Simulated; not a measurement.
# O6La2Co2, PBE +U: a self-consistent calculation at fixed positions

Program: an electronic-structure code (development build), plane waves with its own PAW datasets. The cell matches entry 1533633 of the Crystallography Open Database, at 0.973 times its volume per atom.

## Input

Lengths are in Å, energies in eV and positions fractional. Keys for the starting density, mixing and convergence are left out.

```yaml
crystal:
  lattice:
    - [-2.72573195, 2.69097264, 3.78037167]
    - [2.58635783, -2.69097264, 3.78037167]
    - [2.72573195, 2.69097264, -3.78037167]
  atoms:
    - { symbol: O, position: [0.6932, 0.25, 0.9432] }
    - { symbol: O, position: [0.3068, 0.75, 0.0568] }
    - { symbol: La, position: [0.25019, 0.25, 0.50019] }
    - { symbol: La, position: [0.74981, 0.75, 0.49981] }
    - { symbol: O, position: [0.2625, 0.2534, 0.0573] }
    - { symbol: O, position: [0.8039, 0.2466, 0.5091] }
    - { symbol: O, position: [0.7375, 0.7466, 0.9427] }
    - { symbol: O, position: [0.1961, 0.7534, 0.4909] }
    - { symbol: Co, position: [0.5, 0.0, 0.0], spin: 3.0 }
    - { symbol: Co, position: [0.0, 0.5, 0.0], spin: 3.0 }
  symmetry: { detect: false, time_reversal: true }
kpoints:
  mp_grid: { grid: [4, 4, 5], shift: [0.5, 0.5, 0.5] }
magnetization:
  spin_polarized: true
scf:
  occupations: { method: methfessel_paxton, width: 0.0309 }
  lower_state_search: "off"
hamiltonian:
  pseudopotentials: { kind: paw }
  xc: pbe
  hubbard:
    projectors: all-electron-ortho-atomic
    sites: [{ species: Co, l: d, u_eff: 6.69 }]
basis:
  ecutwfc: 420
```

## Result

- Free energy: -26157.9694 eV per cell, -2615.7969 eV per atom (its zero depends on the PAW datasets)
- Energy extrapolated to zero smearing: -26157.9694 eV per cell
- Valence electrons: 92
- k-points at the start of the run: 40
- Spin: collinear
- Total spin moment of the cell: about 4.0 μB

Electrons near each atom are the smooth valence density's integral over a sphere (radii in Å: O 0.95, La 1.40, Co 1.39). The spheres may overlap, only waves up to 11 Å⁻¹ are summed, and the values aren't ionic charges. The spin moments are the program's own, from other spheres that don't overlap.

| Atom | Electrons | Spin moment, μB |
|---|---|---|
| O 1 | 5.75 | -0.09 |
| O 2 | 5.75 | -0.09 |
| La 3 | 8.29 | 0.01 |
| La 4 | 8.29 | 0.01 |
| O 5 | 5.75 | -0.08 |
| O 6 | 5.75 | -0.09 |
| O 7 | 5.75 | -0.08 |
| O 8 | 5.75 | -0.09 |
| Co 9 | 17.83 | 2.07 |
| Co 10 | 17.82 | 2.07 |

Long-wave Fourier components of the smooth valence density, as the integral over the cell of the density times exp(-iG·r), in electrons:

| h k l | d, Å | Re | Im |
|---|---|---|---|
| 0 1 -1 | 4.385 | -1.03 | 0.00 |
| 1 0 0 | 4.385 | -1.04 | 0.00 |
| 1 1 -1 | 3.780 | -25.5 | 0.00 |
| 0 0 1 | 3.780 | 24.9 | 0.00 |
| 1 -1 0 | 3.780 | -24.9 | 0.00 |
| 1 -1 1 | 2.691 | -21.0 | 0.00 |
| 1 1 -2 | 2.691 | -20.8 | 0.00 |
| 2 0 -1 | 2.691 | 20.8 | 0.00 |
| 0 2 -1 | 2.656 | 22.3 | 0.00 |
| 1 1 0 | 2.656 | -22.3 | 0.00 |
| 1 -1 -1 | 2.656 | -22.2 | 0.00 |
| 2 -1 0 | 2.293 | -0.89 | 0.00 |
| 0 1 -2 | 2.293 | 0.98 | 0.00 |
| 2 1 -2 | 2.293 | 0.09 | 0.00 |

This state isn't known to be the ground state.
